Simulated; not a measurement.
# SRb2, B3LYP: a self-consistent calculation at fixed positions

Program: an electronic-structure code (development build), plane waves with its own PAW datasets. The cell is a known structure type with other elements put in, at an estimated volume. It was generated, and needn't be a real material.

## Input

Lengths are in Å, energies in eV and positions fractional. Keys for the starting density, mixing and convergence are left out.

```yaml
crystal:
  lattice:
    - [0.0, 3.941021, 3.941021]
    - [3.941021, 0.0, 3.941021]
    - [3.941021, 3.941021, 0.0]
  atoms:
    - { symbol: S, position: [0.0, 0.0, 0.0] }
    - { symbol: Rb, position: [0.25, 0.25, 0.25] }
    - { symbol: Rb, position: [0.75, 0.75, 0.75] }
kpoints:
  mp_grid: { grid: [2, 2, 2], shift: [0, 0, 0] }
magnetization:
  spin_polarized: false
scf:
  occupations: { method: cold, width: 0.0642 }
hamiltonian:
  pseudopotentials: { kind: paw }
  xc: b3lyp
basis:
  ecutwfc: 420
```

## Result

The hybrid ran on the mesh above. Its free energy and density were then corrected to a 4×4×4 mesh, by adding the change that a BLYP run showed between the two meshes.

- Free energy: -7468.4606 eV per cell, -2489.4869 eV per atom (its zero depends on the PAW datasets)
- Valence electrons: 24
- k-points at the start of the run: 3
- Spin: not polarised

Electrons near each atom are the smooth valence density's integral over a sphere (radii in Å: S 1.32, Rb 1.40). The spheres may overlap, only waves up to 11 Å⁻¹ are summed, and the values aren't ionic charges.

| Atom | Electrons |
|---|---|
| S 1 | 5.25 |
| Rb 2 | 7.46 |
| Rb 3 | 7.46 |

Long-wave Fourier components of the smooth valence density, as its integral over the cell times exp(-iG·r), in electrons:

| h k l | d, Å | Re | Im |
|---|---|---|---|
| 0 0 1 | 4.551 | 4.65 | 0.00 |
| 0 1 0 | 4.551 | 4.65 | 0.00 |
| 1 0 0 | 4.551 | 4.65 | 0.00 |
| 1 1 1 | 4.551 | 4.65 | 0.00 |
| 0 1 1 | 3.941 | -7.08 | 0.00 |
| 1 0 1 | 3.941 | -7.08 | 0.00 |
| 1 1 0 | 3.941 | -7.08 | 0.00 |
| 0 1 -1 | 2.787 | 9.79 | 0.00 |
| 1 0 -1 | 2.787 | 9.79 | 0.00 |
| 1 1 2 | 2.787 | 9.79 | 0.00 |
| 1 2 1 | 2.787 | 9.79 | 0.00 |
| 1 -1 0 | 2.787 | 9.79 | 0.00 |
| 2 1 1 | 2.787 | 9.79 | 0.00 |
| 0 1 2 | 2.377 | 1.43 | 0.00 |

This state isn't known to be the ground state.
